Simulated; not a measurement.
# F6AuO2, a composed functional: a self-consistent calculation at fixed positions

Program: an electronic-structure code (development build), plane waves with its own PAW datasets. The cell is strained, with displaced atoms. It was generated, and needn't be a real material.

## Input

Lengths are in Å, energies in eV and positions fractional. Keys for the starting density, mixing and convergence are left out.

```yaml
crystal:
  lattice:
    - [4.966004, -0.003881, 0.048723]
    - [-1.047635, 4.983338, -0.076509]
    - [-0.011556, -1.1128, 4.941857]
  atoms:
    - { symbol: F, position: [0.074723, 0.775041, 0.698802] }
    - { symbol: F, position: [0.92442, 0.246174, 0.330124] }
    - { symbol: F, position: [0.287034, 0.937087, 0.215339] }
    - { symbol: F, position: [0.711413, 0.074851, 0.802188] }
    - { symbol: Au, position: [0.006222, 0.012014, 0.022661] }
    - { symbol: O, position: [0.529633, 0.42034, 0.565033] }
    - { symbol: O, position: [0.465613, 0.565319, 0.439954] }
    - { symbol: F, position: [0.243348, 0.334315, 0.90994] }
    - { symbol: F, position: [0.748855, 0.667307, 0.087586] }
kpoints:
  mp_grid: { grid: [2, 2, 2], shift: [0, 0, 0] }
magnetization:
  spin_polarized: false
scf:
  occupations: { method: fermi_dirac }
hamiltonian:
  pseudopotentials: { kind: paw }
  xc: { exchange: pbe, correlation: pbe, exx: { coeff: 0.082 } }
basis:
  ecutwfc: 420
```

## Result

The hybrid ran on the mesh above. Its free energy and density were then corrected to a 4×4×4 mesh, by adding the change that a PBE run showed between the two meshes.

- Free energy: -19116.6983 eV per cell, -2124.0776 eV per atom (its zero depends on the PAW datasets)
- Valence electrons: 73
- k-points at the start of the run: 8
- Spin: not polarised

Electrons near each atom are the smooth valence density's integral over a sphere (radii in Å: F 0.96, Au 1.40, O 0.95). The spheres may overlap, only waves up to 11 Å⁻¹ are summed, and the values aren't ionic charges.

| Atom | Electrons |
|---|---|
| F 1 | 6.69 |
| F 2 | 6.73 |
| F 3 | 6.70 |
| F 4 | 6.64 |
| Au 5 | 18.66 |
| O 6 | 5.87 |
| O 7 | 5.88 |
| F 8 | 6.58 |
| F 9 | 6.57 |

Long-wave Fourier components of the smooth valence density, as its integral over the cell times exp(-iG·r), in electrons:

| h k l | d, Å | Re | Im |
|---|---|---|---|
| 0 0 1 | 4.926 | 14.8 | -1.59 |
| 1 0 0 | 4.855 | 13.8 | -0.69 |
| 0 1 0 | 4.846 | 12.4 | -2.01 |
| 0 1 -1 | 3.944 | 17.7 | 1.62 |
| 1 -1 0 | 3.860 | 19.0 | -0.05 |
| 1 0 -1 | 3.533 | 16.6 | 1.25 |
| 1 0 1 | 3.388 | 14.8 | -1.51 |
| 1 -1 1 | 3.291 | 13.8 | -1.02 |
| 1 1 0 | 3.117 | 18.0 | -1.49 |
| 0 1 1 | 3.112 | 16.8 | -1.27 |
| 1 1 -1 | 2.873 | 15.9 | 0.17 |
| 1 -1 -1 | 2.836 | 12.2 | 1.68 |
| 0 0 2 | 2.463 | 3.56 | -0.64 |
| 1 1 1 | 2.446 | -25.1 | -0.72 |

This state isn't known to be the ground state.
